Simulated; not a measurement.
# Hg2Eu2Pb2, PBE: a self-consistent calculation at fixed positions

Program: an electronic-structure code (development build), plane waves with its own PAW datasets. The cell is a known structure type with other elements put in, then strained and with its atoms displaced. It was generated, and needn't be a real material.

## Input

Lengths are in Å, energies in eV and positions fractional. Keys for the starting density, mixing and convergence are left out.

```yaml
crystal:
  lattice:
    - [5.191155, -0.030739, 0.027671]
    - [-2.622199, 4.614242, 0.053534]
    - [0.041526, 0.116743, 7.26102]
  atoms:
    - { symbol: Hg, position: [0.352096, 0.712024, 0.241868] }
    - { symbol: Hg, position: [0.698531, 0.388729, 0.733932] }
    - { symbol: Eu, position: [0.96784, 0.967003, 0.96274] }
    - { symbol: Eu, position: [0.94367, 0.972576, 0.512407] }
    - { symbol: Pb, position: [0.340783, 0.640416, 0.774159] }
    - { symbol: Pb, position: [0.626427, 0.273387, 0.237016] }
kpoints:
  mp_grid: { grid: [4, 4, 3], shift: [0.0, 0.0, 0.0] }
magnetization:
  spin_polarized: false
scf:
  occupations: { method: fermi_dirac }
  lower_state_search: "off"
hamiltonian:
  pseudopotentials: { kind: paw }
  xc: pbe
basis:
  ecutwfc: 420
```

## Result

- Free energy: -68960.7156 eV per cell, -11493.4526 eV per atom (its zero depends on the PAW datasets)
- Energy extrapolated to zero smearing: -68959.8351 eV per cell
- Valence electrons: 102
- k-points at the start of the run: 26
- Spin: not polarised

Electrons near each atom are the smooth valence density's integral over a sphere (radii in Å: Hg 1.40, Eu 1.40, Pb 1.40). The spheres may overlap, only waves up to 11 Å⁻¹ are summed, and the values aren't ionic charges.

| Atom | Electrons |
|---|---|
| Hg 1 | 18.65 |
| Hg 2 | 18.66 |
| Eu 3 | 14.76 |
| Eu 4 | 14.73 |
| Pb 5 | 12.14 |
| Pb 6 | 12.11 |

Long-wave Fourier components of the smooth valence density, as its integral over the cell times exp(-iG·r), in electrons:

| h k l | d, Å | Re | Im |
|---|---|---|---|
| 0 0 1 | 7.258 | 1.60 | 4.50 |
| 0 1 0 | 4.597 | 0.80 | 7.89 |
| 1 -1 0 | 4.543 | -0.32 | 1.31 |
| 1 0 0 | 4.497 | -3.18 | 8.01 |
| 0 1 1 | 3.939 | 6.43 | -6.43 |
| 1 0 1 | 3.866 | -13.4 | 4.82 |
| 1 -1 -1 | 3.860 | -9.69 | -9.87 |
| 1 -1 1 | 3.842 | 7.88 | 11.0 |
| 0 1 -1 | 3.831 | -7.21 | 11.0 |
| 1 0 -1 | 3.781 | 11.2 | -13.5 |
| 0 0 2 | 3.629 | -24.7 | 0.18 |
| 0 1 2 | 2.892 | 30.6 | 4.53 |
| 1 0 2 | 2.859 | 39.5 | 7.78 |
| 1 -1 -2 | 2.843 | 39.0 | -1.97 |

This state isn't known to be the ground state.
